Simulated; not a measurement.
# Si2Ca4, PBE: a self-consistent calculation at fixed positions

Program: an electronic-structure code (development build), plane waves with its own PAW datasets. The cell is a known structure type with other elements put in, then strained and with its atoms displaced. It was generated, and needn't be a real material.

## Input

Lengths are in Å, energies in eV and positions fractional. Keys for the starting density, mixing and convergence are left out.

```yaml
crystal:
  lattice:
    - [2.721208, 4.725099, -0.065957]
    - [-2.679573, 4.701061, -0.010979]
    - [-0.071591, -0.057841, 7.185581]
  atoms:
    - { symbol: Si, position: [0.356684, 0.358638, 0.285458] }
    - { symbol: Si, position: [0.682782, 0.679239, 0.767309] }
    - { symbol: Ca, position: [0.946903, 0.990115, 0.062941] }
    - { symbol: Ca, position: [0.981716, 0.99821, 0.503132] }
    - { symbol: Ca, position: [0.298475, 0.316467, 0.795059] }
    - { symbol: Ca, position: [0.687889, 0.694222, 0.304366] }
kpoints:
  mp_grid: { grid: [4, 4, 3], shift: [0.5, 0.5, 0.0] }
magnetization:
  spin_polarized: false
scf:
  occupations: { method: fermi_dirac }
  lower_state_search: "off"
hamiltonian:
  pseudopotentials: { kind: paw }
  xc: pbe
basis:
  ecutwfc: 420
```

## Result

- Free energy: -8540.3772 eV per cell, -1423.3962 eV per atom (its zero depends on the PAW datasets)
- Energy extrapolated to zero smearing: -8540.3597 eV per cell
- Valence electrons: 48
- k-points at the start of the run: 24
- Spin: not polarised

Electrons near each atom are the smooth valence density's integral over a sphere (radii in Å: Si 1.40, Ca 1.40). The spheres may overlap, only waves up to 11 Å⁻¹ are summed, and the values aren't ionic charges.

| Atom | Electrons |
|---|---|
| Si 1 | 3.00 |
| Si 2 | 2.97 |
| Ca 3 | 8.39 |
| Ca 4 | 8.39 |
| Ca 5 | 8.40 |
| Ca 6 | 8.44 |

Long-wave Fourier components of the smooth valence density, as its integral over the cell times exp(-iG·r), in electrons:

| h k l | d, Å | Re | Im |
|---|---|---|---|
| 0 0 1 | 7.184 | -1.54 | -2.92 |
| 1 1 0 | 4.713 | 0.87 | 4.28 |
| 1 0 0 | 4.703 | 6.72 | 3.44 |
| 0 1 0 | 4.668 | 6.56 | 1.08 |
| 1 0 -1 | 3.981 | -9.93 | -0.67 |
| 1 1 -1 | 3.970 | 3.35 | 7.10 |
| 0 1 1 | 3.931 | 8.40 | -5.52 |
| 1 1 1 | 3.912 | -4.87 | 0.39 |
| 0 1 -1 | 3.898 | -9.07 | -0.48 |
| 1 0 1 | 3.890 | 9.19 | -3.49 |
| 0 0 2 | 3.592 | -2.70 | 3.76 |
| 1 0 -2 | 2.890 | 11.7 | 8.49 |
| 1 1 -2 | 2.879 | 14.4 | 10.4 |
| 0 1 2 | 2.860 | 13.0 | -6.24 |

This state isn't known to be the ground state.
